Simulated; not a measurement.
# Bi6ClO8, PBE: a self-consistent calculation at fixed positions

Program: an electronic-structure code (development build), plane waves with its own PAW datasets. The cell is a crystal's, with a point defect. It was generated, and needn't be a real material.

## Input

Lengths are in Å, energies in eV and positions fractional. Keys for the starting density, mixing and convergence are left out.

```yaml
crystal:
  lattice:
    - [-0.025114, 5.552456, -0.004964]
    - [5.59337, -0.025326, -0.003418]
    - [-2.561272, 2.795953, -9.067396]
  atoms:
    - { symbol: Bi, position: [0.751698, 0.252111, 0.008113] }
    - { symbol: Bi, position: [0.303881, 0.740092, 0.005294] }
    - { symbol: Bi, position: [0.334387, 0.06625, 0.7085] }
    - { symbol: Bi, position: [0.053514, 0.485077, 0.308937] }
    - { symbol: Bi, position: [0.624567, 0.915879, 0.314462] }
    - { symbol: Bi, position: [0.935314, 0.586022, 0.686407] }
    - { symbol: Cl, position: [0.008956, 0.995724, 0.478285] }
    - { symbol: O, position: [0.153264, 0.405895, 0.818617] }
    - { symbol: O, position: [0.921761, 0.147194, 0.218012] }
    - { symbol: O, position: [0.864483, 0.599006, 0.18977] }
    - { symbol: O, position: [0.14997, 0.849722, 0.782491] }
    - { symbol: O, position: [0.586704, 0.516274, 0.882131] }
    - { symbol: O, position: [0.52327, 0.947962, 0.124371] }
    - { symbol: O, position: [0.325621, 0.462507, 0.133045] }
    - { symbol: O, position: [0.487649, 0.988535, 0.856181] }
kpoints:
  mp_grid: { grid: [4, 4, 2], shift: [0.5, 0.0, 0.5] }
magnetization:
  spin_polarized: false
scf:
  occupations: { method: methfessel_paxton, width: 0.0851 }
  lower_state_search: "off"
hamiltonian:
  pseudopotentials: { kind: paw }
  xc: pbe
total_charge: 1
basis:
  ecutwfc: 420
```

## Result

- Free energy: -79998.8703 eV per cell, -5333.2580 eV per atom (its zero depends on the PAW datasets)
- Energy extrapolated to zero smearing: -79998.8703 eV per cell
- Valence electrons: 144
- k-points at the start of the run: 16
- Spin: not polarised

Electrons near each atom are the smooth valence density's integral over a sphere (radii in Å: Bi 1.40, Cl 1.28, O 0.95). The spheres may overlap, only waves up to 11 Å⁻¹ are summed, and the values aren't ionic charges.

| Atom | Electrons |
|---|---|
| Bi 1 | 12.40 |
| Bi 2 | 13.08 |
| Bi 3 | 13.67 |
| Bi 4 | 13.25 |
| Bi 5 | 12.78 |
| Bi 6 | 12.59 |
| Cl 7 | 6.20 |
| O 8 | 5.62 |
| O 9 | 5.62 |
| O 10 | 5.74 |
| O 11 | 5.92 |
| O 12 | 5.69 |
| O 13 | 5.68 |
| O 14 | 5.73 |
| O 15 | 5.66 |

Long-wave Fourier components of the smooth valence density, as its integral over the cell times exp(-iG·r), in electrons:

| h k l | d, Å | Re | Im |
|---|---|---|---|
| 0 0 1 | 9.066 | 24.9 | -1.59 |
| 0 1 0 | 5.385 | 1.51 | 7.89 |
| 1 0 1 | 5.312 | -1.11 | -5.03 |
| 1 0 0 | 5.306 | 6.11 | -4.79 |
| 0 1 -1 | 5.301 | -7.96 | -4.84 |
| 0 0 2 | 4.533 | -24.2 | 1.82 |
| 0 1 1 | 4.163 | -7.47 | 0.72 |
| 1 0 2 | 4.093 | -14.6 | 1.01 |
| 1 0 -1 | 4.085 | -36.7 | 1.48 |
| 0 1 -2 | 4.048 | 3.75 | -4.67 |
| 1 -1 1 | 3.958 | 18.1 | 9.87 |
| 1 1 0 | 3.922 | -17.8 | -3.86 |
| 1 -1 0 | 3.652 | -34.2 | 3.27 |
| 1 1 1 | 3.627 | 30.8 | -1.92 |

This state isn't known to be the ground state.
